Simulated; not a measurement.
# Bi4Fe4O12, PBE +U: a self-consistent calculation at fixed positions

Program: an electronic-structure code (development build), plane waves with its own PAW datasets. The cell matches entry 4333972 of the Crystallography Open Database, at 0.961 times its volume per atom.

## Input

Lengths are in Å, energies in eV and positions fractional. Keys for the starting density, mixing and convergence are left out.

```yaml
crystal:
  lattice:
    - [8.2557683, 4.82626013, 0.0]
    - [2.75185697, -4.82626013, 0.0]
    - [2.75200501, 1.56997171, 4.50064412]
  atoms:
    - { symbol: Bi, position: [0.445315, 0.903455, 0.19567] }
    - { symbol: Bi, position: [0.945315, 0.403455, 0.19567] }
    - { symbol: Bi, position: [0.44555, 0.40335, 0.6957] }
    - { symbol: Bi, position: [0.94555, 0.90335, 0.6957] }
    - { symbol: Fe, position: [0.1677, 0.963, 0.9721] }
    - { symbol: Fe, position: [0.6677, 0.463, 0.9721] }
    - { symbol: Fe, position: [0.1649, 0.4616, 0.4757] }
    - { symbol: Fe, position: [0.6649, 0.9616, 0.4757] }
    - { symbol: O, position: [0.109, 0.701, 0.798] }
    - { symbol: O, position: [0.609, 0.201, 0.798] }
    - { symbol: O, position: [0.408, 0.015, 0.648] }
    - { symbol: O, position: [0.908, 0.515, 0.648] }
    - { symbol: O, position: [0.184, 0.281, 0.161] }
    - { symbol: O, position: [0.684, 0.781, 0.161] }
    - { symbol: O, position: [0.185, 0.785, 0.263] }
    - { symbol: O, position: [0.685, 0.285, 0.263] }
    - { symbol: O, position: [0.11, 0.222, 0.764] }
    - { symbol: O, position: [0.61, 0.722, 0.764] }
    - { symbol: O, position: [0.3985, 0.5135, 0.319] }
    - { symbol: O, position: [0.8985, 0.0135, 0.319] }
kpoints:
  mp_grid: { grid: [3, 3, 4], shift: [0.0, 0.0, 0.5] }
magnetization:
  spin_polarized: true
scf:
  occupations: { method: cold, width: 0.0745 }
hamiltonian:
  pseudopotentials: { kind: paw }
  xc: pbe
  hubbard:
    projectors: all-electron-ortho-atomic
    sites: [{ species: Fe, l: d, u: 7.24, j: 0.74 }]
basis:
  ecutwfc: 420
```

## Result

- Free energy: -74300.6891 eV per cell, -3715.0345 eV per atom (its zero depends on the PAW datasets)
- Energy extrapolated to zero smearing: -74300.6891 eV per cell
- Valence electrons: 196
- k-points at the start of the run: 18
- Spin: collinear
- Total spin moment of the cell: about 0.0 μB

Electrons near each atom are the smooth valence density's integral over a sphere (radii in Å: Bi 1.40, Fe 1.40, O 0.95). The spheres may overlap, only waves up to 11 Å⁻¹ are summed, and the values aren't ionic charges. The spin moments are the program's own, from other spheres that don't overlap.

| Atom | Electrons | Spin moment, μB |
|---|---|---|
| Bi 1 | 12.79 | 0.00 |
| Bi 2 | 12.79 | 0.00 |
| Bi 3 | 12.75 | 0.00 |
| Bi 4 | 12.75 | 0.00 |
| Fe 5 | 15.72 | -3.87 |
| Fe 6 | 15.72 | -3.87 |
| Fe 7 | 16.16 | 3.82 |
| Fe 8 | 16.16 | 3.82 |
| O 9 | 5.73 | -0.04 |
| O 10 | 5.73 | -0.04 |
| O 11 | 5.74 | -0.04 |
| O 12 | 5.74 | -0.04 |
| O 13 | 5.73 | 0.03 |
| O 14 | 5.73 | 0.03 |
| O 15 | 5.73 | -0.04 |
| O 16 | 5.73 | -0.04 |
| O 17 | 5.75 | 0.04 |
| O 18 | 5.75 | 0.04 |
| O 19 | 5.74 | 0.04 |
| O 20 | 5.74 | 0.04 |

Long-wave Fourier components of the smooth valence density, as its integral over the cell times exp(-iG·r), in electrons:

| h k l | d, Å | Re | Im |
|---|---|---|---|
| 1 -1 0 | 4.557 | -1.27 | 1.24 |
| 2 0 1 | 4.501 | 0.92 | 0.54 |
| 1 1 0 | 4.501 | -2.14 | 0.47 |
| 0 0 1 | 4.501 | -2.07 | 0.57 |
| 1 -1 1 | 3.910 | 32.7 | -15.2 |
| 1 1 1 | 3.910 | 7.25 | -36.1 |
| 2 0 0 | 3.910 | 2.58 | -34.7 |
| 3 -1 1 | 2.778 | -49.9 | 27.1 |
| 0 2 0 | 2.778 | 34.5 | 42.3 |
| 1 -1 -1 | 2.777 | -14.3 | -52.7 |
| 2 0 2 | 2.752 | -8.28 | -49.0 |
| 1 1 -1 | 2.752 | 30.0 | -42.3 |
| 3 1 1 | 2.752 | -48.1 | -18.8 |
| 2 -2 1 | 2.372 | 0.92 | -1.64 |

This state isn't known to be the ground state.
